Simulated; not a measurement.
# Se6B2Ge2, PBE: a self-consistent calculation at fixed positions

Program: an electronic-structure code (development build), plane waves with its own PAW datasets. The cell is a known structure type with other elements put in, then strained and with its atoms displaced. It was generated, and needn't be a real material.

## Input

Lengths are in Å, energies in eV and positions fractional. Keys for the starting density, mixing and convergence are left out.

```yaml
crystal:
  lattice:
    - [-2.768524, -0.006997, 6.226823]
    - [6.034175, -0.009477, 0.016182]
    - [1.62352, 5.937502, 3.110794]
  atoms:
    - { symbol: Se, position: [0.092123, 0.113804, 0.853514] }
    - { symbol: Se, position: [0.947723, 0.463455, 0.131683] }
    - { symbol: B, position: [0.720404, 0.796655, 0.055361] }
    - { symbol: B, position: [0.776755, 0.34521, 0.94864] }
    - { symbol: Se, position: [0.515162, 0.964754, 0.100308] }
    - { symbol: Se, position: [0.618473, 0.559381, 0.906115] }
    - { symbol: Se, position: [0.682949, 0.578986, 0.330312] }
    - { symbol: Se, position: [0.024605, 0.413516, 0.680618] }
    - { symbol: Ge, position: [0.110119, 0.092158, 0.356995] }
    - { symbol: Ge, position: [0.4619, 0.941169, 0.658713] }
kpoints:
  mp_grid: { grid: [3, 4, 3], shift: [0.0, 0.5, 0.5] }
magnetization:
  spin_polarized: false
scf:
  occupations: { method: cold, width: 0.0479 }
  lower_state_search: "off"
hamiltonian:
  pseudopotentials: { kind: paw }
  xc: pbe
basis:
  ecutwfc: 420
```

## Result

- Free energy: -41713.4355 eV per cell, -4171.3435 eV per atom (its zero depends on the PAW datasets)
- Energy extrapolated to zero smearing: -41713.4349 eV per cell
- Valence electrons: 130
- k-points at the start of the run: 18
- Spin: not polarised

Electrons near each atom are the smooth valence density's integral over a sphere (radii in Å: Se 1.40, B 1.15, Ge 1.40). The spheres may overlap, only waves up to 11 Å⁻¹ are summed, and the values aren't ionic charges.

| Atom | Electrons |
|---|---|
| Se 1 | 15.13 |
| Se 2 | 15.10 |
| B 3 | 3.20 |
| B 4 | 3.34 |
| Se 5 | 15.25 |
| Se 6 | 15.26 |
| Se 7 | 15.20 |
| Se 8 | 15.35 |
| Ge 9 | 12.26 |
| Ge 10 | 12.28 |

Long-wave Fourier components of the smooth valence density, as its integral over the cell times exp(-iG·r), in electrons:

| h k l | d, Å | Re | Im |
|---|---|---|---|
| 0 0 1 | 5.946 | 18.9 | 1.47 |
| 1 0 0 | 5.530 | 6.32 | 12.3 |
| 1 0 1 | 5.513 | 8.16 | 15.5 |
| 1 -1 0 | 5.339 | 0.06 | 0.59 |
| 0 1 0 | 5.015 | -5.67 | -6.51 |
| 0 1 1 | 4.999 | 3.92 | 4.69 |
| 1 -1 1 | 3.975 | -15.6 | -3.53 |
| 1 -1 -1 | 3.970 | 10.5 | 3.32 |
| 1 1 1 | 3.492 | -1.76 | -3.08 |
| 1 0 -1 | 3.350 | -17.2 | 7.81 |
| 1 0 2 | 3.340 | -15.4 | 10.6 |
| 2 -1 0 | 3.231 | 16.5 | 9.48 |
| 2 -1 1 | 3.229 | -16.3 | -5.68 |
| 0 1 -1 | 3.226 | -10.6 | -2.64 |

This state isn't known to be the ground state.
